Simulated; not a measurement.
# Mo2Al2B2, PBE: a self-consistent calculation at fixed positions

Program: an electronic-structure code (development build), plane waves with its own PAW datasets. The cell is strained, with displaced atoms. It was generated, and needn't be a real material.

## Input

Lengths are in Å, energies in eV and positions fractional. Keys for the starting density, mixing and convergence are left out.

```yaml
crystal:
  lattice:
    - [3.274813, -0.106934, -0.01772]
    - [1.870202, -7.032257, 0.212375]
    - [0.017113, 0.098144, -3.059034]
  atoms:
    - { symbol: Mo, position: [0.088428, 0.826559, 0.764851] }
    - { symbol: Mo, position: [0.900438, 0.19297, 0.237807] }
    - { symbol: Al, position: [0.31683, 0.405993, 0.710318] }
    - { symbol: Al, position: [0.672177, 0.602147, 0.261176] }
    - { symbol: B, position: [0.452825, 0.068217, 0.773408] }
    - { symbol: B, position: [0.530035, 0.95176, 0.232986] }
kpoints:
  mp_grid: { grid: [6, 3, 6], shift: [0.0, 0.0, 0.5] }
magnetization:
  spin_polarized: false
scf:
  occupations: { method: fermi_dirac, width: 0.0608 }
  lower_state_search: "off"
hamiltonian:
  pseudopotentials: { kind: paw }
  xc: pbe
basis:
  ecutwfc: 420
```

## Result

- Free energy: -11300.7790 eV per cell, -1883.4632 eV per atom (its zero depends on the PAW datasets)
- Energy extrapolated to zero smearing: -11300.7696 eV per cell
- Valence electrons: 40
- k-points at the start of the run: 54
- Spin: not polarised

Electrons near each atom are the smooth valence density's integral over a sphere (radii in Å: Mo 1.40, Al 1.40, B 1.15). The spheres may overlap, only waves up to 11 Å⁻¹ are summed, and the values aren't ionic charges.

| Atom | Electrons |
|---|---|
| Mo 1 | 12.95 |
| Mo 2 | 13.02 |
| Al 3 | 2.61 |
| Al 4 | 2.54 |
| B 5 | 3.38 |
| B 6 | 3.37 |

Long-wave Fourier components of the smooth valence density, as the integral over the cell of the density times exp(-iG·r), in electrons:

| h k l | d, Å | Re | Im |
|---|---|---|---|
| 0 1 0 | 6.957 | 11.2 | -0.83 |
| 0 2 0 | 3.478 | -8.71 | 1.12 |
| 1 1 0 | 3.231 | 10.9 | -0.35 |
| 1 0 0 | 3.136 | 9.98 | 0.29 |
| 0 0 1 | 3.054 | 1.53 | -0.04 |
| 0 1 -1 | 2.865 | 13.0 | -0.66 |
| 1 2 0 | 2.760 | -3.74 | 0.32 |
| 0 1 1 | 2.733 | -10.5 | 0.79 |
| 1 -1 0 | 2.592 | -3.58 | -0.40 |
| 0 2 -1 | 2.372 | 6.90 | -0.82 |
| 0 3 0 | 2.319 | -9.46 | 1.77 |
| 0 2 1 | 2.225 | -6.97 | 0.90 |
| 1 1 -1 | 2.220 | 6.15 | -0.10 |
| 1 0 1 | 2.220 | 6.58 | 0.16 |

This state isn't known to be the ground state.
